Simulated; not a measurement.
# Y2F2O2, r2SCAN: a self-consistent calculation at fixed positions

Program: an electronic-structure code (development build), plane waves with its own PAW datasets. The cell is strained, with displaced atoms. It was generated, and needn't be a real material.

## Input

Lengths are in Å, energies in eV and positions fractional. Keys for the starting density, mixing and convergence are left out.

```yaml
crystal:
  lattice:
    - [3.813979, 0.028244, -0.052289]
    - [-1.882529, 3.24573, 0.011936]
    - [-1.985549, 1.045287, 6.1983]
  atoms:
    - { symbol: "Y", position: [0.212876, 0.740888, 0.741066] }
    - { symbol: "Y", position: [0.744747, 0.240073, 0.279069] }
    - { symbol: F, position: [0.368434, 0.632482, 0.114142] }
    - { symbol: F, position: [0.633059, 0.355874, 0.886277] }
    - { symbol: O, position: [0.115258, 0.887795, 0.354224] }
    - { symbol: O, position: [0.879305, 0.137993, 0.643596] }
kpoints:
  mp_grid: { grid: [6, 6, 3], shift: [0.5, 0.5, 0.5] }
magnetization:
  spin_polarized: false
scf:
  occupations: { method: fermi_dirac }
  lower_state_search: "off"
hamiltonian:
  pseudopotentials: { kind: paw }
  xc: r2scan
basis:
  ecutwfc: 500
```

## Result

- Free energy: -10490.1773 eV per cell, -1748.3629 eV per atom (its zero depends on the PAW datasets)
- Energy extrapolated to zero smearing: -10490.1773 eV per cell
- Valence electrons: 48
- k-points at the start of the run: 54
- Spin: not polarised

Electrons near each atom are the smooth valence density's integral over a sphere (radii in Å: Y 1.40, F 0.96, O 0.95). The spheres may overlap, only waves up to 11 Å⁻¹ are summed, and the values aren't ionic charges.

| Atom | Electrons |
|---|---|
| Y 1 | 8.98 |
| Y 2 | 9.00 |
| F 3 | 6.80 |
| F 4 | 6.80 |
| O 5 | 5.79 |
| O 6 | 5.80 |

Long-wave Fourier components of the smooth valence density, as the integral over the cell of the density times exp(-iG·r), in electrons:

| h k l | d, Å | Re | Im |
|---|---|---|---|
| 0 0 1 | 6.175 | 0.85 | 0.05 |
| 1 0 0 | 3.245 | 0.60 | 0.31 |
| 1 -1 -1 | 3.231 | -1.00 | 1.05 |
| 0 1 0 | 3.215 | -0.49 | -0.84 |
| 1 0 -1 | 3.147 | -10.4 | -2.14 |
| 0 0 2 | 3.087 | -11.3 | 1.29 |
| 0 1 1 | 3.067 | -9.42 | -0.04 |
| 1 -1 0 | 3.065 | -11.8 | -0.69 |
| 1 -1 -2 | 2.696 | -9.79 | 1.54 |
| 0 1 -1 | 2.676 | -9.62 | 1.49 |
| 1 0 1 | 2.659 | -9.73 | 0.49 |
| 1 0 -2 | 2.505 | 0.74 | 0.26 |
| 0 1 2 | 2.437 | 1.64 | 0.56 |
| 1 -1 1 | 2.428 | 0.80 | -0.87 |

This state isn't known to be the ground state.
